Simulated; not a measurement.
# Au2Br6Cs2, a composed functional: a self-consistent calculation at fixed positions

Program: an electronic-structure code (development build), plane waves with its own PAW datasets. The cell matches entry 2206091 of the Crystallography Open Database, at 1.017 times its volume per atom.

## Input

Lengths are in Å, energies in eV and positions fractional. Keys for the starting density, mixing and convergence are left out.

```yaml
crystal:
  lattice:
    - [0.0, 7.802366, 0.0]
    - [7.802366, 0.0, 0.0]
    - [3.901183, 3.901183, -5.685404]
  atoms:
    - { symbol: Au, position: [0.0, 0.0, 0.0] }
    - { symbol: Au, position: [0.5, 0.5, 0.0] }
    - { symbol: Br, position: [0.222, 0.222, 0.0] }
    - { symbol: Br, position: [0.222, 0.778, 0.0] }
    - { symbol: Br, position: [0.778, 0.778, 0.0] }
    - { symbol: Br, position: [0.778, 0.222, 0.0] }
    - { symbol: Br, position: [0.7122, 0.7122, 0.5756] }
    - { symbol: Br, position: [0.2878, 0.2878, 0.4244] }
    - { symbol: Cs, position: [0.75, 0.25, 0.5] }
    - { symbol: Cs, position: [0.25, 0.75, 0.5] }
kpoints:
  mp_grid: { grid: [3, 3, 3], shift: [0.0, 0.0, 0.0] }
magnetization:
  spin_polarized: false
scf:
  occupations: { method: gaussian, width: 0.0268 }
  lower_state_search: "off"
hamiltonian:
  pseudopotentials: { kind: paw }
  xc: { exchange: { rpw86: 0.84, slater: 0.16 }, correlation: pbe }
basis:
  ecutwfc: 420
```

## Result

- Free energy: -54430.5854 eV per cell, -5443.0585 eV per atom (its zero depends on the PAW datasets)
- Energy extrapolated to zero smearing: -54430.5854 eV per cell
- Valence electrons: 98
- k-points at the start of the run: 6
- Spin: not polarised

Electrons near each atom are the smooth valence density's integral over a sphere (radii in Å: Au 1.40, Br 1.40, Cs 1.40). The spheres may overlap, only waves up to 11 Å⁻¹ are summed, and the values aren't ionic charges.

| Atom | Electrons |
|---|---|
| Au 1 | 17.93 |
| Au 2 | 17.82 |
| Br 3 | 6.08 |
| Br 4 | 6.08 |
| Br 5 | 6.08 |
| Br 6 | 6.08 |
| Br 7 | 6.12 |
| Br 8 | 6.12 |
| Cs 9 | 6.65 |
| Cs 10 | 6.65 |

Long-wave Fourier components of the smooth valence density, as its integral over the cell times exp(-iG·r), in electrons:

| h k l | d, Å | Re | Im |
|---|---|---|---|
| 0 1 0 | 6.434 | 1.25 | 0.00 |
| 0 1 1 | 6.434 | 1.25 | 0.00 |
| 1 0 0 | 6.434 | 1.25 | 0.00 |
| 1 0 1 | 6.434 | 1.25 | 0.00 |
| 0 0 1 | 5.685 | 32.2 | 0.00 |
| 1 1 1 | 5.517 | 31.4 | 0.00 |
| 1 -1 0 | 5.517 | 31.4 | 0.00 |
| 1 1 0 | 3.959 | 30.3 | 0.00 |
| 1 1 2 | 3.959 | 30.3 | 0.00 |
| 1 -1 1 | 3.959 | 30.3 | 0.00 |
| 1 -1 -1 | 3.959 | 30.3 | 0.00 |
| 0 2 1 | 3.901 | 29.7 | 0.00 |
| 2 0 1 | 3.901 | 29.7 | 0.00 |
| 0 1 2 | 3.409 | 6.98 | 0.00 |

This state isn't known to be the ground state.
